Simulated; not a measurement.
# Lu5Sb2Fe, a composed functional: a self-consistent calculation at fixed positions

Program: an electronic-structure code (development build), plane waves with its own PAW datasets. The cell is a crystal's, with a point defect. It was generated, and needn't be a real material.

## Input

Lengths are in Å, energies in eV and positions fractional. Keys for the starting density, mixing and convergence are left out.

```yaml
crystal:
  lattice:
    - [8.046556, -0.065723, -0.067685]
    - [-4.080196, 7.053812, 0.102319]
    - [-0.034865, 0.040729, 4.238666]
  atoms:
    - { symbol: Lu, position: [0.617558, 0.007261, 0.489672] }
    - { symbol: Lu, position: [0.98511, 0.601908, 0.497996] }
    - { symbol: Sb, position: [0.334747, 0.655036, 0.056143] }
    - { symbol: Sb, position: [0.655996, 0.323927, 0.016925] }
    - { symbol: Lu, position: [0.212284, 0.997747, 0.976867] }
    - { symbol: Lu, position: [0.767512, 0.785701, 0.993949] }
    - { symbol: Lu, position: [0.026662, 0.248705, 0.010696] }
    - { symbol: Fe, position: [0.984432, 0.97951, 0.489534] }
kpoints:
  mp_grid: { grid: [2, 2, 3], shift: [0, 0, 0] }
magnetization:
  spin_polarized: false
scf:
  occupations: { method: cold, width: 0.0355 }
hamiltonian:
  pseudopotentials: { kind: paw }
  xc:
    exchange: pbe
    correlation: pbe
    exx: { coeff: 0.123, omega: 0.324 }
basis:
  ecutwfc: 420
```

## Result

The hybrid ran on the mesh above. Its free energy and density were then corrected to a 3×3×4 mesh, by adding the change that a PBE run showed between the two meshes.

- Free energy: -91115.9919 eV per cell, -11389.4990 eV per atom (its zero depends on the PAW datasets)
- Valence electrons: 171
- k-points at the start of the run: 8
- Spin: not polarised

Electrons near each atom are the smooth valence density's integral over a sphere (radii in Å: Lu 1.40, Sb 1.40, Fe 1.40). The spheres may overlap, only waves up to 11 Å⁻¹ are summed, and the values aren't ionic charges.

| Atom | Electrons |
|---|---|
| Lu 1 | 22.73 |
| Lu 2 | 22.71 |
| Sb 3 | 13.20 |
| Sb 4 | 13.18 |
| Lu 5 | 22.89 |
| Lu 6 | 22.94 |
| Lu 7 | 22.83 |
| Fe 8 | 15.74 |

Long-wave Fourier components of the smooth valence density, as its integral over the cell times exp(-iG·r), in electrons:

| h k l | d, Å | Re | Im |
|---|---|---|---|
| 1 -1 0 | 7.029 | -0.01 | 2.11 |
| 0 1 0 | 7.019 | 34.1 | 13.4 |
| 1 0 0 | 6.932 | 37.0 | 15.3 |
| 0 0 1 | 4.238 | 28.2 | -5.28 |
| 1 -2 0 | 4.074 | 14.4 | -7.53 |
| 2 -1 0 | 4.022 | 13.3 | -3.80 |
| 1 1 0 | 4.017 | -12.6 | -2.64 |
| 1 -1 -1 | 3.668 | 26.2 | -0.16 |
| 0 1 1 | 3.659 | -3.00 | -9.80 |
| 1 0 -1 | 3.623 | -3.43 | -19.7 |
| 1 0 1 | 3.608 | -2.40 | -16.2 |
| 0 1 -1 | 3.597 | -3.24 | -16.7 |
| 1 -1 1 | 3.591 | 39.3 | 6.77 |
| 2 -2 0 | 3.514 | -10.0 | 2.88 |

This state isn't known to be the ground state.
